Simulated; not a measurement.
# Bi2Fe2O6, r2SCAN: a self-consistent calculation at fixed positions

Program: an electronic-structure code (development build), plane waves with its own PAW datasets. The cell is a slab in vacuum. It was generated, and needn't be a real material.

## Input

Lengths are in Å, energies in eV and positions fractional. Keys for the starting density, mixing and convergence are left out.

```yaml
crystal:
  lattice:
    - [5.468018, 0.0, 0.0]
    - [-2.760052, -4.93986, 0.0]
    - [0.0, 0.0, 13.716662]
  atoms:
    - { symbol: Bi, position: [0.991212, 0.016675, 0.010532] }
    - { symbol: Bi, position: [0.306136, 0.665722, 0.18315] }
    - { symbol: Fe, position: [0.68312, 0.410961, 0.078164], spin: 4.0 }
    - { symbol: Fe, position: [0.006213, 0.040954, 0.258403], spin: -4.0 }
    - { symbol: O, position: [0.909881, 0.267292, 0.144429] }
    - { symbol: O, position: [0.123336, 0.440419, 0.321323] }
    - { symbol: O, position: [0.402983, 0.31614, 0.180325] }
    - { symbol: O, position: [0.928685, 0.777931, 0.164928] }
    - { symbol: O, position: [0.546295, 0.651559, 0.014909] }
    - { symbol: O, position: [0.634463, 0.951882, 0.30665] }
kpoints:
  mp_grid: { grid: [4, 4, 1], shift: [0.5, 0.5, 0.0] }
magnetization:
  spin_polarized: true
scf:
  occupations: { method: cold, width: 0.0482 }
hamiltonian:
  pseudopotentials: { kind: paw }
  xc: r2scan
basis:
  ecutwfc: 500
```

## Result

- Free energy: -37195.4255 eV per cell, -3719.5426 eV per atom (its zero depends on the PAW datasets)
- Energy extrapolated to zero smearing: -37195.4255 eV per cell
- Valence electrons: 98
- k-points at the start of the run: 8
- Spin: collinear
- Total spin moment of the cell: about -2.0 μB

Electrons near each atom are the smooth valence density's integral over a sphere (radii in Å: Bi 1.40, Fe 1.40, O 0.95). The spheres may overlap, only waves up to 11 Å⁻¹ are summed, and the values aren't ionic charges. The spin moments are the program's own, from other spheres that don't overlap.

| Atom | Electrons | Spin moment, μB |
|---|---|---|
| Bi 1 | 12.56 | -0.07 |
| Bi 2 | 12.64 | 0.00 |
| Fe 3 | 15.39 | 3.48 |
| Fe 4 | 15.45 | -3.50 |
| O 5 | 5.62 | -0.05 |
| O 6 | 5.39 | -0.82 |
| O 7 | 5.61 | 0.23 |
| O 8 | 5.68 | -0.06 |
| O 9 | 5.54 | 0.08 |
| O 10 | 5.46 | -0.64 |

Long-wave Fourier components of the smooth valence density, as its integral over the cell times exp(-iG·r), in electrons:

| h k l | d, Å | Re | Im |
|---|---|---|---|
| 0 0 1 | 13.717 | 43.5 | -63.8 |
| 0 0 2 | 6.858 | -12.2 | -29.8 |
| 0 1 0 | 4.940 | 2.14 | -3.10 |
| 1 -1 0 | 4.795 | 19.4 | 10.3 |
| 1 0 0 | 4.774 | 14.9 | 6.16 |
| 0 1 1 | 4.648 | -7.93 | -3.01 |
| 0 1 -1 | 4.648 | -3.36 | 0.34 |
| 0 0 3 | 4.572 | 3.22 | 2.22 |
| 1 -1 1 | 4.526 | 23.7 | -15.0 |
| 1 -1 -1 | 4.526 | 2.38 | -0.95 |
| 1 0 1 | 4.508 | -0.27 | -0.73 |
| 1 0 -1 | 4.508 | 3.30 | 21.7 |
| 0 1 2 | 4.008 | -9.65 | 12.8 |
| 0 1 -2 | 4.008 | -5.79 | -15.3 |

This state isn't known to be the ground state.
